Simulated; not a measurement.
# Hf2Si2Te2CuO2Ca2Br2, PBE: a self-consistent calculation at fixed positions

Program: an electronic-structure code (development build), plane waves with its own PAW datasets. The cell is a stack of two films. It was generated, and needn't be a real material.

## Input

Lengths are in Å, energies in eV and positions fractional. Keys for the starting density, mixing and convergence are left out.

```yaml
crystal:
  lattice:
    - [9.599588, -0.010415, 0.246545]
    - [0.427741, -3.899611, -0.033952]
    - [0.221082, 0.101303, 8.794616]
  atoms:
    - { symbol: Hf, position: [0.672516, 0.980155, 0.109874] }
    - { symbol: Hf, position: [0.241482, 0.46086, 0.324924] }
    - { symbol: Si, position: [0.452718, 0.466002, 0.111586] }
    - { symbol: Si, position: [0.454973, 0.97067, 0.334129] }
    - { symbol: Te, position: [0.096993, 0.979022, 0.106023] }
    - { symbol: Te, position: [0.813037, 0.462256, 0.336128] }
    - { symbol: Cu, position: [0.689556, 0.379295, 0.544399] }
    - { symbol: O, position: [0.726511, 0.364877, 0.758106] }
    - { symbol: O, position: [0.678261, 0.89917, 0.535205] }
    - { symbol: Ca, position: [0.90099, 0.78675, 0.712719] }
    - { symbol: Ca, position: [0.542787, 0.973282, 0.789265] }
    - { symbol: Br, position: [0.365122, 0.557417, 0.601489] }
    - { symbol: Br, position: [0.107931, 0.191708, 0.896685] }
kpoints:
  mp_grid: { grid: [2, 5, 2], shift: [0.0, 0.5, 0.0] }
magnetization:
  spin_polarized: false
scf:
  occupations: { method: fermi_dirac }
  lower_state_search: "off"
hamiltonian:
  pseudopotentials: { kind: paw }
  xc: pbe
basis:
  ecutwfc: 420
```

## Result

- Free energy: -63631.2104 eV per cell, -4894.7085 eV per atom (its zero depends on the PAW datasets)
- Energy extrapolated to zero smearing: -63631.0845 eV per cell
- Valence electrons: 157
- k-points at the start of the run: 12
- Spin: not polarised

Electrons near each atom are the smooth valence density's integral over a sphere (radii in Å: Hf 1.40, Si 1.40, Te 1.40, Cu 1.40, O 0.95, Ca 1.40, Br 1.40). The spheres may overlap, only waves up to 11 Å⁻¹ are summed, and the values aren't ionic charges.

| Atom | Electrons |
|---|---|
| Hf 1 | 23.77 |
| Hf 2 | 23.81 |
| Si 3 | 3.19 |
| Si 4 | 3.09 |
| Te 5 | 14.58 |
| Te 6 | 14.22 |
| Cu 7 | 19.34 |
| O 8 | 5.55 |
| O 9 | 5.58 |
| Ca 10 | 8.32 |
| Ca 11 | 8.42 |
| Br 12 | 6.11 |
| Br 13 | 6.62 |

Long-wave Fourier components of the smooth valence density, as its integral over the cell times exp(-iG·r), in electrons:

| h k l | d, Å | Re | Im |
|---|---|---|---|
| 1 0 0 | 9.531 | -9.97 | 27.7 |
| 0 0 1 | 8.784 | -10.2 | -27.5 |
| 1 0 1 | 6.637 | -8.20 | -12.8 |
| 1 0 -1 | 6.295 | 24.4 | -1.77 |
| 2 0 0 | 4.766 | -45.8 | -34.4 |
| 0 0 2 | 4.392 | -8.85 | -15.4 |
| 2 0 1 | 4.285 | 17.0 | 6.97 |
| 2 0 -1 | 4.099 | 32.7 | -45.7 |
| 1 0 2 | 4.072 | 20.6 | 23.5 |
| 1 0 -2 | 3.911 | -34.4 | 4.38 |
| 0 1 0 | 3.898 | -4.44 | -10.3 |
| 1 1 0 | 3.757 | -1.54 | 16.6 |
| 0 1 -1 | 3.594 | 50.3 | 1.02 |
| 0 1 1 | 3.533 | 42.5 | 15.3 |

This state isn't known to be the ground state.
